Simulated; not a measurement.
# FeF6Rb2K, a composed functional: a self-consistent calculation at fixed positions

Program: an electronic-structure code (development build), plane waves with its own PAW datasets. The cell is strained, with displaced atoms. It was generated, and needn't be a real material.

## Input

Lengths are in Å, energies in eV and positions fractional. Keys for the starting density, mixing and convergence are left out.

```yaml
crystal:
  lattice:
    - [0.026048, 4.385072, 4.410476]
    - [4.434152, 0.007225, 4.429299]
    - [4.459995, 4.429739, -0.018619]
  atoms:
    - { symbol: Fe, position: [0.985894, 0.03785, 0.978914] }
    - { symbol: F, position: [0.773515, 0.183281, 0.199031] }
    - { symbol: F, position: [0.228115, 0.785374, 0.189544] }
    - { symbol: F, position: [0.23398, 0.783989, 0.773339] }
    - { symbol: F, position: [0.76459, 0.224304, 0.796397] }
    - { symbol: F, position: [0.215331, 0.225621, 0.758528] }
    - { symbol: F, position: [0.761424, 0.790953, 0.226255] }
    - { symbol: Rb, position: [0.255552, 0.220343, 0.278505] }
    - { symbol: Rb, position: [0.750078, 0.774961, 0.734722] }
    - { symbol: K, position: [0.488187, 0.499158, 0.486766] }
kpoints:
  mp_grid: { grid: [4, 4, 4], shift: [0.0, 0.0, 0.5] }
magnetization:
  spin_polarized: false
scf:
  occupations: { method: gaussian, width: 0.1592 }
  lower_state_search: "off"
hamiltonian:
  pseudopotentials: { kind: paw }
  xc: { exchange: { b88: 0.76, pbe: 0.24 }, correlation: pbe }
basis:
  ecutwfc: 420
```

## Result

- Free energy: -17444.9937 eV per cell, -1744.4994 eV per atom (its zero depends on the PAW datasets)
- Energy extrapolated to zero smearing: -17444.9128 eV per cell
- Valence electrons: 85
- k-points at the start of the run: 32
- Spin: not polarised

Electrons near each atom are the smooth valence density's integral over a sphere (radii in Å: Fe 1.40, F 0.96, Rb 1.40, K 1.40). The spheres may overlap, only waves up to 11 Å⁻¹ are summed, and the values aren't ionic charges.

| Atom | Electrons |
|---|---|
| Fe 1 | 17.26 |
| F 2 | 6.82 |
| F 3 | 6.69 |
| F 4 | 6.68 |
| F 5 | 6.74 |
| F 6 | 6.72 |
| F 7 | 6.67 |
| Rb 8 | 7.46 |
| Rb 9 | 7.45 |
| K 10 | 7.93 |

Long-wave Fourier components of the smooth valence density, as its integral over the cell times exp(-iG·r), in electrons:

| h k l | d, Å | Re | Im |
|---|---|---|---|
| 0 0 1 | 5.141 | 13.5 | 1.81 |
| 1 1 1 | 5.112 | 18.5 | -0.01 |
| 0 1 0 | 5.101 | 17.8 | -2.83 |
| 1 0 0 | 5.072 | 11.4 | 0.73 |
| 0 1 1 | 4.434 | 22.4 | -2.39 |
| 1 1 0 | 4.429 | 20.9 | -0.77 |
| 1 0 1 | 4.403 | 21.4 | 6.18 |
| 1 1 2 | 3.143 | 18.4 | 0.18 |
| 0 1 -1 | 3.136 | 15.1 | -2.12 |
| 1 2 1 | 3.134 | 18.0 | -4.57 |
| 1 0 -1 | 3.133 | 15.1 | 0.29 |
| 2 1 1 | 3.110 | 15.1 | 0.93 |
| 1 -1 0 | 3.106 | 15.0 | 5.86 |
| 0 1 2 | 2.682 | 4.50 | -2.29 |

This state isn't known to be the ground state.
